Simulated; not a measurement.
# KMnO3, HSE06: a self-consistent calculation at fixed positions

Program: an electronic-structure code (development build), plane waves with its own PAW datasets. The cell is a known structure type with other elements put in, at an estimated volume. It was generated, and needn't be a real material.

## Input

Lengths are in Å, energies in eV and positions fractional. Keys for the starting density, mixing and convergence are left out.

```yaml
crystal:
  lattice:
    - [4.02199368, 0.0, 0.0]
    - [0.0, 3.96480827, 0.0]
    - [-0.00705173, 0.0, 3.99318218]
  atoms:
    - { symbol: K, position: [0.9, 0.0, 0.8983] }
    - { symbol: Mn, position: [0.416, 0.5, 0.3803], spin: 4.5 }
    - { symbol: O, position: [0.3733, 0.0, 0.393] }
    - { symbol: O, position: [0.3821, 0.5, 0.896] }
    - { symbol: O, position: [0.8769, 0.5, 0.397] }
kpoints:
  mp_grid: { grid: [5, 5, 5], shift: [0, 0, 0] }
magnetization:
  spin_polarized: true
scf:
  occupations: { method: fermi_dirac }
hamiltonian:
  pseudopotentials: { kind: paw }
  xc: hse06
basis:
  ecutwfc: 420
```

## Result

- Free energy: -7136.0190 eV per cell, -1427.2038 eV per atom (its zero depends on the PAW datasets)
- Energy extrapolated to zero smearing: -7136.0076 eV per cell
- Valence electrons: 42
- k-points at the start of the run: 39
- Spin: collinear
- Total spin moment of the cell: about 2.0 μB

Electrons near each atom are the smooth valence density's integral over a sphere (radii in Å: K 1.40, Mn 1.40, O 0.95). The spheres may overlap, only waves up to 11 Å⁻¹ are summed, and the values aren't ionic charges. The spin moments are the program's own, from other spheres that don't overlap.

| Atom | Electrons | Spin moment, μB |
|---|---|---|
| K 1 | 7.91 | 0.00 |
| Mn 2 | 14.93 | 3.06 |
| O 3 | 5.53 | -0.61 |
| O 4 | 5.52 | -0.61 |
| O 5 | 5.62 | -0.20 |

Long-wave Fourier components of the smooth valence density, as its integral over the cell times exp(-iG·r), in electrons:

| h k l | d, Å | Re | Im |
|---|---|---|---|
| 1 0 0 | 4.022 | -8.63 | -5.64 |
| 0 0 1 | 3.993 | -7.51 | -7.40 |
| 0 1 0 | 3.965 | -10.5 | 0.00 |
| 1 0 -1 | 2.836 | 9.99 | -2.67 |
| 1 0 1 | 2.831 | 3.29 | 9.63 |
| 1 1 0 | 2.824 | 9.35 | 4.47 |
| 1 -1 0 | 2.824 | 9.35 | 4.47 |
| 0 1 1 | 2.813 | 7.74 | 6.94 |
| 0 1 -1 | 2.813 | 7.74 | -6.94 |
| 1 1 -1 | 2.307 | 6.07 | 3.10 |
| 1 -1 -1 | 2.307 | 6.07 | 3.10 |
| 1 1 1 | 2.304 | 0.17 | 5.97 |
| 1 -1 1 | 2.304 | 0.17 | 5.97 |
| 2 0 0 | 2.011 | 4.87 | 18.7 |

This state isn't known to be the ground state.
